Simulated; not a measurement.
# Bi2Mg2Ba, PBEsol: a self-consistent calculation at fixed positions

Program: an electronic-structure code (development build), plane waves with its own PAW datasets. The cell matches entry 7221204 of the Crystallography Open Database, at 1.013 times its volume per atom.

## Input

Lengths are in Å, energies in eV and positions fractional. Keys for the starting density, mixing and convergence are left out.

```yaml
crystal:
  lattice:
    - [2.440555, 4.227161, 0.0]
    - [-2.440555, 4.227161, 0.0]
    - [0.0, 0.0, 8.255703]
  atoms:
    - { symbol: Bi, position: [0.3333, 0.3334, 0.2641] }
    - { symbol: Bi, position: [0.6667, 0.6666, 0.7359] }
    - { symbol: Mg, position: [0.3333, 0.3334, 0.6274] }
    - { symbol: Mg, position: [0.6667, 0.6666, 0.3726] }
    - { symbol: Ba, position: [0.0, 0.0, 0.0] }
kpoints:
  mp_grid: { grid: [4, 4, 2], shift: [0.0, 0.0, 0.5] }
magnetization:
  spin_polarized: false
scf:
  occupations: { method: fermi_dirac }
  lower_state_search: "off"
hamiltonian:
  pseudopotentials: { kind: paw }
  xc: pbesol
basis:
  ecutwfc: 420
```

## Result

- Free energy: -34173.8820 eV per cell, -6834.7764 eV per atom (its zero depends on the PAW datasets)
- Energy extrapolated to zero smearing: -34173.8805 eV per cell
- Valence electrons: 60
- k-points at the start of the run: 10
- Spin: not polarised

Electrons near each atom are the smooth valence density's integral over a sphere (radii in Å: Bi 1.40, Mg 1.40, Ba 1.40). The spheres may overlap, only waves up to 11 Å⁻¹ are summed, and the values aren't ionic charges.

| Atom | Electrons |
|---|---|
| Bi 1 | 13.02 |
| Bi 2 | 13.02 |
| Mg 3 | 8.83 |
| Mg 4 | 8.83 |
| Ba 5 | 7.35 |

Long-wave Fourier components of the smooth valence density, as its integral over the cell times exp(-iG·r), in electrons:

| h k l | d, Å | Re | Im |
|---|---|---|---|
| 0 0 1 | 8.256 | -7.05 | 0.00 |
| 0 1 0 | 4.227 | -13.3 | 0.00 |
| 1 0 0 | 4.227 | -13.2 | 0.00 |
| 1 1 0 | 4.227 | -13.2 | 0.00 |
| 0 0 2 | 4.128 | -15.9 | 0.00 |
| 0 1 1 | 3.763 | 3.66 | 0.00 |
| 0 1 -1 | 3.763 | 18.4 | 0.00 |
| 1 0 1 | 3.763 | 3.65 | 0.00 |
| 1 0 -1 | 3.763 | 18.4 | 0.00 |
| 1 1 1 | 3.763 | 18.4 | 0.00 |
| 1 1 -1 | 3.763 | 3.65 | 0.00 |
| 0 1 2 | 2.953 | 1.42 | 0.00 |
| 0 1 -2 | 2.953 | 20.9 | 0.00 |
| 1 0 2 | 2.953 | 1.41 | 0.00 |

This state isn't known to be the ground state.
